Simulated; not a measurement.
# K2H8Mg2NaPb3, PBE: a self-consistent calculation at fixed positions

Program: an electronic-structure code (development build), plane waves with its own PAW datasets. The cell is a stack of two films. It was generated, and needn't be a real material.

## Input

Lengths are in Å, energies in eV and positions fractional. Keys for the starting density, mixing and convergence are left out.

```yaml
crystal:
  lattice:
    - [5.175324, 0.023646, 0.012088]
    - [0.023646, 5.167559, 0.10805]
    - [0.027591, 0.246621, 11.769327]
  atoms:
    - { symbol: K, position: [0.54406, 0.123311, 0.152619] }
    - { symbol: K, position: [0.051156, 0.121989, 0.44904] }
    - { symbol: H, position: [0.158667, 0.884701, 0.251673] }
    - { symbol: H, position: [0.783671, 0.522597, 0.552455] }
    - { symbol: H, position: [0.937655, 0.366381, 0.248749] }
    - { symbol: H, position: [0.287439, 0.74411, 0.554181] }
    - { symbol: H, position: [0.43278, 0.362354, 0.351718] }
    - { symbol: H, position: [0.784972, 0.737215, 0.049277] }
    - { symbol: H, position: [0.648881, 0.901385, 0.356381] }
    - { symbol: H, position: [0.300708, 0.521875, 0.050362] }
    - { symbol: Mg, position: [0.046746, 0.624474, 0.153293] }
    - { symbol: Mg, position: [0.543684, 0.626514, 0.450985] }
    - { symbol: Na, position: [0.860348, 0.525715, 0.887336] }
    - { symbol: Pb, position: [0.879022, 0.017026, 0.699217] }
    - { symbol: Pb, position: [0.377644, 0.510379, 0.702101] }
    - { symbol: Pb, position: [0.384396, 0.028094, 0.885597] }
kpoints:
  mp_grid: { grid: [4, 4, 2], shift: [0.5, 0.5, 0.5] }
magnetization:
  spin_polarized: false
scf:
  occupations: { method: fermi_dirac }
  lower_state_search: "off"
hamiltonian:
  pseudopotentials: { kind: paw }
  xc: pbe
basis:
  ecutwfc: 420
```

## Result

- Free energy: -44253.0770 eV per cell, -2765.8173 eV per atom (its zero depends on the PAW datasets)
- Energy extrapolated to zero smearing: -44252.9992 eV per cell
- Valence electrons: 97
- k-points at the start of the run: 16
- Spin: not polarised

Electrons near each atom are the smooth valence density's integral over a sphere (radii in Å: K 1.40, H 0.66, Mg 1.40, Na 1.40, Pb 1.40). The spheres may overlap, only waves up to 11 Å⁻¹ are summed, and the values aren't ionic charges.

| Atom | Electrons |
|---|---|
| K 1 | 7.85 |
| K 2 | 7.87 |
| H 3 | 0.62 |
| H 4 | 0.62 |
| H 5 | 0.63 |
| H 6 | 0.63 |
| H 7 | 0.61 |
| H 8 | 0.63 |
| H 9 | 0.62 |
| H 10 | 0.61 |
| Mg 11 | 9.07 |
| Mg 12 | 9.09 |
| Na 13 | 8.25 |
| Pb 14 | 11.94 |
| Pb 15 | 11.96 |
| Pb 16 | 11.91 |

Long-wave Fourier components of the smooth valence density, as its integral over the cell times exp(-iG·r), in electrons:

| h k l | d, Å | Re | Im |
|---|---|---|---|
| 0 0 1 | 11.761 | 0.42 | 15.5 |
| 0 0 2 | 5.881 | -8.08 | -0.11 |
| 1 0 0 | 5.175 | -3.37 | -1.74 |
| 0 1 0 | 5.164 | -0.61 | 3.12 |
| 0 1 1 | 4.803 | 3.82 | 2.16 |
| 1 0 1 | 4.745 | 1.06 | -4.60 |
| 1 0 -1 | 4.729 | 0.61 | 1.43 |
| 0 1 -1 | 4.657 | 0.14 | -3.40 |
| 0 1 2 | 3.963 | 0.25 | 6.50 |
| 0 0 3 | 3.921 | -13.9 | -11.1 |
| 1 0 2 | 3.893 | -3.46 | -5.14 |
| 1 0 -2 | 3.877 | -3.12 | 7.35 |
| 0 1 -2 | 3.802 | -3.75 | -0.80 |
| 1 1 0 | 3.672 | 0.72 | 1.81 |

This state isn't known to be the ground state.
